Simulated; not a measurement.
# Re2Hg2Br2O2, a composed functional: a self-consistent calculation at fixed positions

Program: an electronic-structure code (development build), plane waves with its own PAW datasets. The cell is a known structure type with other elements put in, at an estimated volume. It was generated, and needn't be a real material.

## Input

Lengths are in Å, energies in eV and positions fractional. Keys for the starting density, mixing and convergence are left out.

```yaml
crystal:
  lattice:
    - [3.817944, 0.0, 0.0]
    - [0.0, 3.817944, 0.0]
    - [0.0, 0.0, 10.616588]
  atoms:
    - { symbol: Re, position: [0.25, 0.25, 0.8912] }
    - { symbol: Re, position: [0.75, 0.75, 0.1088] }
    - { symbol: Hg, position: [0.25, 0.25, 0.3447] }
    - { symbol: Hg, position: [0.75, 0.75, 0.6553] }
    - { symbol: Br, position: [0.25, 0.25, 0.596] }
    - { symbol: Br, position: [0.75, 0.75, 0.404] }
    - { symbol: O, position: [0.75, 0.25, 0.0] }
    - { symbol: O, position: [0.25, 0.75, 0.0] }
kpoints:
  mp_grid: { grid: [5, 5, 2], shift: [0.5, 0.5, 0.0] }
magnetization:
  spin_polarized: false
scf:
  occupations: { method: methfessel_paxton, width: 0.2785 }
  lower_state_search: "off"
hamiltonian:
  pseudopotentials: { kind: paw }
  xc: { exchange: b88, correlation: pbe }
basis:
  ecutwfc: 420
```

## Result

- Free energy: -56238.1431 eV per cell, -7029.7679 eV per atom (its zero depends on the PAW datasets)
- Energy extrapolated to zero smearing: -56238.1339 eV per cell
- Valence electrons: 96
- k-points at the start of the run: 12
- Spin: not polarised

Electrons near each atom are the smooth valence density's integral over a sphere (radii in Å: Re 1.40, Hg 1.40, Br 1.40, O 0.95). The spheres may overlap, only waves up to 11 Å⁻¹ are summed, and the values aren't ionic charges.

| Atom | Electrons |
|---|---|
| Re 1 | 13.15 |
| Re 2 | 13.15 |
| Hg 3 | 18.60 |
| Hg 4 | 18.60 |
| Br 5 | 6.22 |
| Br 6 | 6.22 |
| O 7 | 5.56 |
| O 8 | 5.56 |

Long-wave Fourier components of the smooth valence density, as its integral over the cell times exp(-iG·r), in electrons:

| h k l | d, Å | Re | Im |
|---|---|---|---|
| 0 0 1 | 10.617 | 1.50 | 0.00 |
| 0 0 2 | 5.308 | 6.76 | 0.00 |
| 0 1 1 | 3.593 | -7.30 | 0.00 |
| 0 1 -1 | 3.593 | 7.30 | 0.00 |
| 1 0 1 | 3.593 | -7.30 | 0.00 |
| 1 0 -1 | 3.593 | 7.30 | 0.00 |
| 0 0 3 | 3.539 | 30.1 | 0.00 |
| 0 1 2 | 3.099 | 34.6 | 0.00 |
| 0 1 -2 | 3.099 | -34.6 | 0.00 |
| 1 0 2 | 3.099 | 34.6 | 0.00 |
| 1 0 -2 | 3.099 | -34.6 | 0.00 |
| 1 1 0 | 2.700 | -33.9 | 0.00 |
| 1 -1 0 | 2.700 | 33.9 | 0.00 |
| 0 0 4 | 2.654 | -24.3 | 0.00 |

This state isn't known to be the ground state.
